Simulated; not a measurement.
# NaBa2ReO6, BLYP: a self-consistent calculation at fixed positions

Program: an electronic-structure code (development build), plane waves with its own PAW datasets. The cell is strained, with displaced atoms. It was generated, and needn't be a real material.

## Input

Lengths are in Å, energies in eV and positions fractional. Keys for the starting density, mixing and convergence are left out.

```yaml
crystal:
  lattice:
    - [-0.096869, 4.123605, 4.177042]
    - [4.167636, -0.084643, 4.164816]
    - [4.017219, 3.960962, 0.065774]
  atoms:
    - { symbol: Na, position: [0.507418, 0.507272, 0.474018] }
    - { symbol: Ba, position: [0.199793, 0.255686, 0.28791] }
    - { symbol: Ba, position: [0.796154, 0.719948, 0.759791] }
    - { symbol: Re, position: [0.005089, 0.959515, 0.032989] }
    - { symbol: O, position: [0.773372, 0.241821, 0.199205] }
    - { symbol: O, position: [0.225259, 0.744102, 0.253222] }
    - { symbol: O, position: [0.254346, 0.803188, 0.798066] }
    - { symbol: O, position: [0.745174, 0.225943, 0.791578] }
    - { symbol: O, position: [0.251646, 0.177387, 0.804387] }
    - { symbol: O, position: [0.768775, 0.776147, 0.224536] }
kpoints:
  mp_grid: { grid: [4, 4, 4], shift: [0.0, 0.0, 0.5] }
magnetization:
  spin_polarized: false
scf:
  occupations: { method: fermi_dirac }
  lower_state_search: "off"
hamiltonian:
  pseudopotentials: { kind: paw }
  xc: blyp
basis:
  ecutwfc: 420
```

## Result

- Free energy: -27740.6656 eV per cell, -2774.0666 eV per atom (its zero depends on the PAW datasets)
- Energy extrapolated to zero smearing: -27740.6654 eV per cell
- Valence electrons: 80
- k-points at the start of the run: 32
- Spin: not polarised

Electrons near each atom are the smooth valence density's integral over a sphere (radii in Å: Na 1.40, Ba 1.40, Re 1.40, O 0.95). The spheres may overlap, only waves up to 11 Å⁻¹ are summed, and the values aren't ionic charges.

| Atom | Electrons |
|---|---|
| Na 1 | 8.72 |
| Ba 2 | 7.39 |
| Ba 3 | 7.40 |
| Re 4 | 15.82 |
| O 5 | 5.74 |
| O 6 | 5.84 |
| O 7 | 5.94 |
| O 8 | 5.66 |
| O 9 | 5.73 |
| O 10 | 5.86 |

Long-wave Fourier components of the smooth valence density, as its integral over the cell times exp(-iG·r), in electrons:

| h k l | d, Å | Re | Im |
|---|---|---|---|
| 1 0 0 | 4.862 | 9.15 | 0.12 |
| 0 1 0 | 4.842 | 7.72 | 2.99 |
| 1 1 1 | 4.711 | 9.23 | -1.37 |
| 0 0 1 | 4.611 | 9.35 | -3.62 |
| 1 1 0 | 4.137 | 17.6 | -0.55 |
| 0 1 1 | 4.135 | 19.1 | 3.44 |
| 1 0 1 | 4.079 | 16.9 | -2.04 |
| 1 -1 0 | 2.995 | 11.4 | -4.97 |
| 1 2 1 | 2.945 | 14.8 | 5.05 |
| 2 1 1 | 2.933 | 10.8 | -3.36 |
| 1 0 -1 | 2.905 | 11.9 | 3.56 |
| 0 1 -1 | 2.877 | 12.3 | -1.68 |
| 1 1 2 | 2.820 | 13.5 | 0.07 |
| 0 2 1 | 2.538 | -0.62 | 3.56 |

This state isn't known to be the ground state.
